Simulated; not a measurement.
# LaSi, r2SCAN: a self-consistent calculation at fixed positions

Program: an electronic-structure code (development build), plane waves with its own PAW datasets. The system is an isolated atom, molecule or cluster in a periodic box.

## Input

Lengths are in Å, energies in eV and positions fractional. Keys for the starting density, mixing and convergence are left out.

```yaml
crystal:
  lattice:
    - [11.459297, 0.0, 0.0]
    - [0.0, 10.480019, 0.0]
    - [0.0, 0.0, 10.494056]
  atoms:
    - { symbol: La, position: [0.271298, 0.904496, 0.690166] }
    - { symbol: Si, position: [0.99322, 0.000678, 0.652701] }
kpoints:
  mp_grid: { grid: [1, 1, 1], shift: [0.0, 0.0, 0.0] }
magnetization:
  spin_polarized: false
scf:
  occupations: { method: fermi_dirac }
  lower_state_search: "off"
hamiltonian:
  pseudopotentials: { kind: paw }
  xc: r2scan
basis:
  ecutwfc: 500
```

## Result

- Free energy: -6896.3453 eV per cell, -3448.1727 eV per atom (its zero depends on the PAW datasets)
- Energy extrapolated to zero smearing: -6896.1654 eV per cell
- Valence electrons: 15
- k-points at the start of the run: 1
- Spin: not polarised

Electrons near each atom are the smooth valence density's integral over a sphere (radii in Å: La 1.40, Si 1.40). The spheres may overlap, only waves up to 11 Å⁻¹ are summed, and the values aren't ionic charges.

| Atom | Electrons |
|---|---|
| La 1 | 8.12 |
| Si 2 | 2.62 |

Long-wave Fourier components of the smooth valence density, as its integral over the cell times exp(-iG·r), in electrons:

| h k l | d, Å | Re | Im |
|---|---|---|---|
| 1 0 0 | 11.459 | 2.79 | -9.45 |
| 0 0 1 | 10.494 | -5.76 | 12.1 |
| 0 1 0 | 10.480 | 11.8 | 5.41 |
| 1 0 1 | 7.739 | 6.43 | 4.99 |
| 1 0 -1 | 7.739 | -9.69 | 1.37 |
| 1 1 0 | 7.734 | 7.52 | -7.85 |
| 1 -1 0 | 7.734 | -2.23 | -6.44 |
| 0 1 1 | 7.415 | -9.26 | 7.74 |
| 0 1 -1 | 7.415 | -0.01 | -11.4 |
| 1 1 1 | 6.226 | 3.61 | 8.59 |
| 1 1 -1 | 6.226 | -9.88 | -3.32 |
| 1 -1 1 | 6.226 | 5.68 | -0.22 |
| 1 -1 -1 | 6.226 | -5.34 | 4.65 |
| 2 0 0 | 5.730 | -4.33 | 1.90 |

This state isn't known to be the ground state.
